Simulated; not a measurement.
# Cs2Yb2Cd2Te6, r2SCAN: a self-consistent calculation at fixed positions

Program: an electronic-structure code (development build), plane waves with its own PAW datasets. The cell is a known structure type with other elements put in, then strained and with its atoms displaced. It was generated, and needn't be a real material.

## Input

Lengths are in Å, energies in eV and positions fractional. Keys for the starting density, mixing and convergence are left out.

```yaml
crystal:
  lattice:
    - [4.382342, -0.000233, -0.004598]
    - [2.191597, -8.040965, -0.000576]
    - [0.012033, 0.002463, -11.480346]
  atoms:
    - { symbol: Cs, position: [0.78516, 0.492299, 0.254147] }
    - { symbol: Cs, position: [0.227736, 0.502989, 0.748146] }
    - { symbol: Yb, position: [0.976459, 0.019414, 0.508719] }
    - { symbol: Yb, position: [0.992026, 0.01563, 0.002581] }
    - { symbol: Cd, position: [0.450345, 0.080353, 0.239249] }
    - { symbol: Cd, position: [0.535803, 0.918097, 0.754113] }
    - { symbol: Te, position: [0.349752, 0.263823, 0.451401] }
    - { symbol: Te, position: [0.616489, 0.763885, 0.955828] }
    - { symbol: Te, position: [0.631975, 0.754857, 0.551861] }
    - { symbol: Te, position: [0.36921, 0.242164, 0.04653] }
    - { symbol: Te, position: [0.092066, 0.867152, 0.248315] }
    - { symbol: Te, position: [0.905696, 0.136337, 0.770833] }
kpoints:
  mp_grid: { grid: [4, 3, 2], shift: [0.5, 0.5, 0.0] }
magnetization:
  spin_polarized: false
scf:
  occupations: { method: fermi_dirac }
  lower_state_search: standard
hamiltonian:
  pseudopotentials: { kind: paw }
  xc: r2scan
basis:
  ecutwfc: 500
```

## Result

- Free energy: -97501.9476 eV per cell, -8125.1623 eV per atom (its zero depends on the PAW datasets)
- Energy extrapolated to zero smearing: -97501.7564 eV per cell
- Valence electrons: 202
- k-points at the start of the run: 12
- Spin: not polarised

Electrons near each atom are the smooth valence density's integral over a sphere (radii in Å: Cs 1.40, Yb 1.40, Cd 1.40, Te 1.40). The spheres may overlap, only waves up to 11 Å⁻¹ are summed, and the values aren't ionic charges.

| Atom | Electrons |
|---|---|
| Cs 1 | 6.70 |
| Cs 2 | 6.70 |
| Yb 3 | 21.95 |
| Yb 4 | 22.10 |
| Cd 5 | 18.89 |
| Cd 6 | 18.90 |
| Te 7 | 14.23 |
| Te 8 | 14.24 |
| Te 9 | 14.22 |
| Te 10 | 14.32 |
| Te 11 | 14.24 |
| Te 12 | 14.29 |

Long-wave Fourier components of the smooth valence density, as its integral over the cell times exp(-iG·r), in electrons:

| h k l | d, Å | Re | Im |
|---|---|---|---|
| 0 0 1 | 11.480 | 3.97 | 0.88 |
| 0 1 0 | 8.041 | 82.8 | -5.16 |
| 0 1 -1 | 6.587 | 19.5 | -2.14 |
| 0 1 1 | 6.585 | -7.92 | 0.06 |
| 0 0 2 | 5.740 | 12.6 | -1.82 |
| 0 1 -2 | 4.673 | 3.74 | -1.81 |
| 0 1 2 | 4.671 | 8.00 | -7.47 |
| 1 1 0 | 4.228 | -7.08 | -2.42 |
| 1 0 0 | 4.228 | -3.17 | 0.86 |
| 0 2 0 | 4.020 | 13.5 | -4.15 |
| 1 0 1 | 3.970 | -24.0 | -1.92 |
| 1 1 1 | 3.970 | 13.6 | -0.92 |
| 1 1 -1 | 3.965 | -13.0 | -3.39 |
| 1 0 -1 | 3.965 | 20.5 | -0.40 |

This state isn't known to be the ground state.
